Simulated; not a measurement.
# Zr4S6, PBE: a self-consistent calculation at fixed positions

Program: an electronic-structure code (development build), plane waves with its own PAW datasets. The cell is a known structure type with other elements put in, at an estimated volume. It was generated, and needn't be a real material.

## Input

Lengths are in Å, energies in eV and positions fractional. Keys for the starting density, mixing and convergence are left out.

```yaml
crystal:
  lattice:
    - [6.451727, 0.0, 0.0]
    - [-3.225863, 5.587359, 0.0]
    - [-3.225863, 1.86245, 5.794609]
  atoms:
    - { symbol: Zr, position: [0.35007, 0.64993, 0.05021] }
    - { symbol: Zr, position: [0.14993, 0.85007, 0.44979] }
    - { symbol: Zr, position: [0.64993, 0.35007, 0.94979] }
    - { symbol: Zr, position: [0.85007, 0.14993, 0.55021] }
    - { symbol: S, position: [0.5526, 0.75, 0.75] }
    - { symbol: S, position: [0.25, 0.0526, 0.75] }
    - { symbol: S, position: [0.9474, 0.4474, 0.75] }
    - { symbol: S, position: [0.4474, 0.25, 0.25] }
    - { symbol: S, position: [0.75, 0.9474, 0.25] }
    - { symbol: S, position: [0.0526, 0.5526, 0.25] }
kpoints:
  mp_grid: { grid: [4, 4, 3], shift: [0.0, 0.0, 0.0] }
magnetization:
  spin_polarized: false
scf:
  occupations: { method: fermi_dirac }
  lower_state_search: "off"
hamiltonian:
  pseudopotentials: { kind: paw }
  xc: pbe
basis:
  ecutwfc: 420
```

## Result

- Free energy: -22162.7605 eV per cell, -2216.2761 eV per atom (its zero depends on the PAW datasets)
- Energy extrapolated to zero smearing: -22162.6824 eV per cell
- Valence electrons: 84
- k-points at the start of the run: 17
- Spin: not polarised

Electrons near each atom are the smooth valence density's integral over a sphere (radii in Å: Zr 1.40, S 1.32). The spheres may overlap, only waves up to 11 Å⁻¹ are summed, and the values aren't ionic charges.

| Atom | Electrons |
|---|---|
| Zr 1 | 10.08 |
| Zr 2 | 10.08 |
| Zr 3 | 10.08 |
| Zr 4 | 10.08 |
| S 5 | 5.54 |
| S 6 | 5.54 |
| S 7 | 5.54 |
| S 8 | 5.54 |
| S 9 | 5.54 |
| S 10 | 5.54 |

Long-wave Fourier components of the smooth valence density, as the integral over the cell of the density times exp(-iG·r), in electrons:

| h k l | d, Å | Re | Im |
|---|---|---|---|
| 0 1 1 | 4.700 | -13.7 | 0.00 |
| 1 -1 0 | 4.700 | -13.7 | 0.00 |
| 1 0 -1 | 4.700 | -13.7 | 0.00 |
| 1 0 1 | 3.430 | -19.5 | 0.00 |
| 1 -1 -2 | 3.430 | -19.5 | 0.00 |
| 0 1 -1 | 3.430 | -19.5 | 0.00 |
| 1 -2 -1 | 3.226 | 16.9 | 0.00 |
| 1 1 0 | 3.226 | 16.9 | 0.00 |
| 2 -1 -1 | 3.226 | 16.9 | 0.00 |
| 0 0 2 | 2.897 | 3.27 | 0.00 |
| 1 -2 0 | 2.818 | 11.9 | 0.00 |
| 1 -2 -2 | 2.818 | -11.9 | 0.00 |
| 1 1 1 | 2.818 | 11.9 | 0.00 |
| 1 1 -1 | 2.818 | -11.9 | 0.00 |

This state isn't known to be the ground state.
